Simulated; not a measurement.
# Zn8Ti4, PBE: a self-consistent calculation at fixed positions

Program: an electronic-structure code (development build), plane waves with its own PAW datasets. The cell is strained, with displaced atoms. It was generated, and needn't be a real material.

## Input

Lengths are in Å, energies in eV and positions fractional. Keys for the starting density, mixing and convergence are left out.

```yaml
crystal:
  lattice:
    - [2.573818, 4.386096, 0.059583]
    - [-2.64445, 4.426876, -0.031145]
    - [0.147092, 0.026618, 8.32449]
  atoms:
    - { symbol: Zn, position: [0.979517, 0.016186, 0.997542] }
    - { symbol: Zn, position: [0.982029, 0.989552, 0.493147] }
    - { symbol: Zn, position: [0.857677, 0.840766, 0.249555] }
    - { symbol: Zn, position: [0.16335, 0.690087, 0.778485] }
    - { symbol: Zn, position: [0.339572, 0.835526, 0.277975] }
    - { symbol: Zn, position: [0.137907, 0.123763, 0.750233] }
    - { symbol: Zn, position: [0.84143, 0.30964, 0.244711] }
    - { symbol: Zn, position: [0.674712, 0.155378, 0.762695] }
    - { symbol: Ti, position: [0.276493, 0.318835, 0.07578] }
    - { symbol: Ti, position: [0.61924, 0.686392, 0.582153] }
    - { symbol: Ti, position: [0.32147, 0.335576, 0.434838] }
    - { symbol: Ti, position: [0.647017, 0.659691, 0.899305] }
kpoints:
  mp_grid: { grid: [4, 4, 2], shift: [0.0, 0.5, 0.0] }
magnetization:
  spin_polarized: false
scf:
  occupations: { method: fermi_dirac }
  lower_state_search: "off"
hamiltonian:
  pseudopotentials: { kind: paw }
  xc: pbe
basis:
  ecutwfc: 420
```

## Result

- Free energy: -36550.3363 eV per cell, -3045.8614 eV per atom (its zero depends on the PAW datasets)
- Energy extrapolated to zero smearing: -36550.0849 eV per cell
- Valence electrons: 144
- k-points at the start of the run: 16
- Spin: not polarised

Electrons near each atom are the smooth valence density's integral over a sphere (radii in Å: Zn 1.40, Ti 1.40). The spheres may overlap, only waves up to 11 Å⁻¹ are summed, and the values aren't ionic charges.

| Atom | Electrons |
|---|---|
| Zn 1 | 11.68 |
| Zn 2 | 11.58 |
| Zn 3 | 11.55 |
| Zn 4 | 11.72 |
| Zn 5 | 11.50 |
| Zn 6 | 11.76 |
| Zn 7 | 11.55 |
| Zn 8 | 11.62 |
| Ti 9 | 10.66 |
| Ti 10 | 10.73 |
| Ti 11 | 10.60 |
| Ti 12 | 10.72 |

Long-wave Fourier components of the smooth valence density, as its integral over the cell times exp(-iG·r), in electrons:

| h k l | d, Å | Re | Im |
|---|---|---|---|
| 0 0 1 | 8.320 | 0.35 | 2.20 |
| 0 1 0 | 4.520 | 18.7 | 1.37 |
| 1 0 0 | 4.457 | 15.4 | -0.91 |
| 1 1 0 | 4.406 | 18.0 | -3.28 |
| 0 0 2 | 4.160 | -19.3 | 8.98 |
| 0 1 -1 | 4.017 | 0.71 | -4.62 |
| 1 0 1 | 3.985 | 5.47 | -2.79 |
| 0 1 1 | 3.928 | -3.00 | -2.66 |
| 1 1 1 | 3.905 | -0.19 | 4.57 |
| 1 1 -1 | 3.883 | -1.57 | -4.44 |
| 1 0 -1 | 3.875 | 4.85 | 4.91 |
| 0 1 -2 | 3.103 | 2.21 | -4.60 |
| 1 0 2 | 3.093 | 0.34 | -4.54 |
| 1 1 2 | 3.035 | -7.50 | 9.66 |

This state isn't known to be the ground state.
